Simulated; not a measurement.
# Co2Cl2O2, B3LYP5: a self-consistent calculation at fixed positions

Program: an electronic-structure code (development build), plane waves with its own PAW datasets. The cell is a known structure type with other elements put in, at an estimated volume. It was generated, and needn't be a real material.

## Input

Lengths are in Å, energies in eV and positions fractional. Keys for the starting density, mixing and convergence are left out.

```yaml
crystal:
  lattice:
    - [3.800007, 0.0, 0.0]
    - [0.0, 7.958904, 0.0]
    - [0.0, 0.0, 3.319477]
  atoms:
    - { symbol: Co, position: [0.25, 0.11568, 0.75], spin: 3.0 }
    - { symbol: Co, position: [0.75, 0.88432, 0.25], spin: 3.0 }
    - { symbol: Cl, position: [0.25, 0.33003, 0.25] }
    - { symbol: Cl, position: [0.75, 0.66997, 0.75] }
    - { symbol: O, position: [0.25, 0.95168, 0.25] }
    - { symbol: O, position: [0.75, 0.04832, 0.75] }
kpoints:
  mp_grid: { grid: [5, 3, 5], shift: [0, 0, 0] }
magnetization:
  spin_polarized: true
scf:
  occupations: { method: fermi_dirac }
hamiltonian:
  pseudopotentials: { kind: paw }
  xc: b3lyp5
basis:
  ecutwfc: 420
```

## Result

- Free energy: -13561.5921 eV per cell, -2260.2654 eV per atom (its zero depends on the PAW datasets)
- Energy extrapolated to zero smearing: -13561.5921 eV per cell
- Valence electrons: 60
- k-points at the start of the run: 18
- Spin: collinear
- Total spin moment of the cell: about 8.0 μB

Electrons near each atom are the smooth valence density's integral over a sphere (radii in Å: Co 1.39, Cl 1.28, O 0.95). The spheres may overlap, only waves up to 11 Å⁻¹ are summed, and the values aren't ionic charges. The spin moments are the program's own, from other spheres that don't overlap.

| Atom | Electrons | Spin moment, μB |
|---|---|---|
| Co 1 | 16.45 | 3.00 |
| Co 2 | 16.45 | 3.00 |
| Cl 3 | 6.22 | 0.25 |
| Cl 4 | 6.22 | 0.25 |
| O 5 | 5.72 | 0.52 |
| O 6 | 5.72 | 0.52 |

Long-wave Fourier components of the smooth valence density, as its integral over the cell times exp(-iG·r), in electrons:

| h k l | d, Å | Re | Im |
|---|---|---|---|
| 0 1 0 | 7.959 | 28.7 | 0.00 |
| 0 2 0 | 3.979 | 6.50 | 0.00 |
| 1 1 0 | 3.429 | -21.7 | 0.00 |
| 1 -1 0 | 3.429 | 21.7 | 0.00 |
| 0 1 1 | 3.064 | 12.8 | 0.00 |
| 0 1 -1 | 3.064 | -12.8 | 0.00 |
| 1 2 0 | 2.748 | -13.5 | 0.00 |
| 1 -2 0 | 2.748 | 13.5 | 0.00 |
| 0 3 0 | 2.653 | -2.37 | 0.00 |
| 0 2 1 | 2.549 | 31.3 | 0.00 |
| 0 2 -1 | 2.549 | -31.3 | 0.00 |
| 1 0 1 | 2.500 | 9.32 | 0.00 |
| 1 0 -1 | 2.500 | -9.32 | 0.00 |
| 1 1 1 | 2.385 | 11.2 | 0.00 |

This state isn't known to be the ground state. A hybrid can settle in a wrong state on a partly filled d or f shell, so these values are doubtful.
